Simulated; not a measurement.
# Tl2Pt2S4, r2SCAN: a self-consistent calculation at fixed positions

Program: an electronic-structure code (development build), plane waves with its own PAW datasets. The cell is a known structure type with other elements put in, at an estimated volume. It was generated, and needn't be a real material.

## Input

Lengths are in Å, energies in eV and positions fractional. Keys for the starting density, mixing and convergence are left out.

```yaml
crystal:
  lattice:
    - [0.0, 5.348818, 0.0]
    - [5.871635, -2.674409, 0.0]
    - [2.75816, 2.674409, -6.132872]
  atoms:
    - { symbol: Tl, position: [0.034, 0.709, 0.641] }
    - { symbol: Tl, position: [0.966, 0.291, 0.359] }
    - { symbol: Pt, position: [0.254, 0.0, 0.0] }
    - { symbol: Pt, position: [0.746, 0.0, 0.0] }
    - { symbol: S, position: [0.259, 0.219, 0.701] }
    - { symbol: S, position: [0.741, 0.781, 0.299] }
    - { symbol: S, position: [0.416, 0.74, 0.908] }
    - { symbol: S, position: [0.584, 0.26, 0.092] }
kpoints:
  mp_grid: { grid: [4, 4, 3], shift: [0.0, 0.0, 0.0] }
magnetization:
  spin_polarized: false
scf:
  occupations: { method: gaussian, width: 0.0308 }
  lower_state_search: "off"
hamiltonian:
  pseudopotentials: { kind: paw }
  xc: r2scan
basis:
  ecutwfc: 500
```

## Result

- Free energy: -51614.4527 eV per cell, -6451.8066 eV per atom (its zero depends on the PAW datasets)
- Energy extrapolated to zero smearing: -51614.4510 eV per cell
- Valence electrons: 86
- k-points at the start of the run: 26
- Spin: not polarised

Electrons near each atom are the smooth valence density's integral over a sphere (radii in Å: Tl 1.40, Pt 1.40, S 1.32). The spheres may overlap, only waves up to 11 Å⁻¹ are summed, and the values aren't ionic charges.

| Atom | Electrons |
|---|---|
| Tl 1 | 11.14 |
| Tl 2 | 11.14 |
| Pt 3 | 17.34 |
| Pt 4 | 17.34 |
| S 5 | 5.36 |
| S 6 | 5.36 |
| S 7 | 5.45 |
| S 8 | 5.45 |

Long-wave Fourier components of the smooth valence density, as its integral over the cell times exp(-iG·r), in electrons:

| h k l | d, Å | Re | Im |
|---|---|---|---|
| 0 0 1 | 6.133 | 22.9 | 0.00 |
| 0 1 0 | 5.355 | 26.1 | 0.00 |
| 0 1 1 | 5.236 | 20.4 | 0.00 |
| 1 0 1 | 4.763 | -5.10 | 0.00 |
| 1 -1 0 | 4.763 | -5.10 | 0.00 |
| 1 0 0 | 4.205 | 9.82 | 0.00 |
| 1 -1 1 | 4.205 | 9.82 | 0.00 |
| 1 0 2 | 3.435 | -9.57 | 0.00 |
| 1 -1 -1 | 3.435 | -9.57 | 0.00 |
| 0 1 -1 | 3.401 | 34.8 | 0.00 |
| 0 1 2 | 3.310 | 28.7 | 0.00 |
| 1 1 1 | 3.142 | -3.78 | 0.00 |
| 1 -2 0 | 3.142 | -3.78 | 0.00 |
| 0 0 2 | 3.066 | 16.9 | 0.00 |

This state isn't known to be the ground state.
